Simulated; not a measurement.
# F4In2Ag2, PBE0: a self-consistent calculation at fixed positions

Program: an electronic-structure code (development build), plane waves with its own PAW datasets. The cell is a known structure type with other elements put in, at an estimated volume. It was generated, and needn't be a real material.

## Input

Lengths are in Å, energies in eV and positions fractional. Keys for the starting density, mixing and convergence are left out.

```yaml
crystal:
  lattice:
    - [0.0, 5.378599, 0.0]
    - [5.378599, 0.0, 0.0]
    - [2.689299, 2.689299, -5.272807]
  atoms:
    - { symbol: F, position: [0.375, 0.375, 0.75] }
    - { symbol: F, position: [0.625, 0.125, 0.25] }
    - { symbol: F, position: [0.875, 0.875, 0.75] }
    - { symbol: F, position: [0.125, 0.625, 0.25] }
    - { symbol: In, position: [0.5, 0.5, 0.0] }
    - { symbol: In, position: [0.25, 0.75, 0.5] }
    - { symbol: Ag, position: [0.0, 0.0, 0.0] }
    - { symbol: Ag, position: [0.75, 0.25, 0.5] }
kpoints:
  mp_grid: { grid: [2, 2, 2], shift: [0, 0, 0] }
magnetization:
  spin_polarized: false
scf:
  occupations: { method: fermi_dirac }
hamiltonian:
  pseudopotentials: { kind: paw }
  xc: pbe0
total_charge: 2
basis:
  ecutwfc: 420
```

## Result

The hybrid ran on the mesh above. Its free energy and density were then corrected to a 4×4×4 mesh, by adding the change that a PBE run showed between the two meshes.

- Free energy: -29633.6666 eV per cell, -3704.2083 eV per atom (its zero depends on the PAW datasets)
- Valence electrons: 90
- k-points at the start of the run: 4
- Spin: not polarised

Electrons near each atom are the smooth valence density's integral over a sphere (radii in Å: F 0.96, In 1.40, Ag 1.40). The spheres may overlap, only waves up to 11 Å⁻¹ are summed, and the values aren't ionic charges.

| Atom | Electrons |
|---|---|
| F 1 | 6.66 |
| F 2 | 6.66 |
| F 3 | 6.66 |
| F 4 | 6.66 |
| In 5 | 10.95 |
| In 6 | 10.95 |
| Ag 7 | 17.79 |
| Ag 8 | 17.79 |

Long-wave Fourier components of the smooth valence density, as its integral over the cell times exp(-iG·r), in electrons:

| h k l | d, Å | Re | Im |
|---|---|---|---|
| 0 1 0 | 4.791 | 6.04 | -6.04 |
| 0 1 1 | 4.791 | 6.04 | 6.04 |
| 1 0 0 | 4.791 | 6.04 | 6.04 |
| 1 0 1 | 4.791 | 6.04 | -6.04 |
| 1 1 0 | 3.085 | 41.2 | 22.3 |
| 1 1 2 | 3.085 | 41.2 | -22.3 |
| 1 -1 1 | 3.085 | 41.2 | 22.3 |
| 1 -1 -1 | 3.085 | 41.2 | -22.3 |
| 0 1 2 | 2.942 | 5.20 | -5.20 |
| 0 1 -1 | 2.942 | 5.20 | 5.20 |
| 1 0 2 | 2.942 | 5.20 | 5.20 |
| 1 0 -1 | 2.942 | 5.20 | -5.20 |
| 0 2 1 | 2.689 | 16.5 | 0.00 |
| 2 0 1 | 2.689 | 16.5 | 0.00 |

This state isn't known to be the ground state.
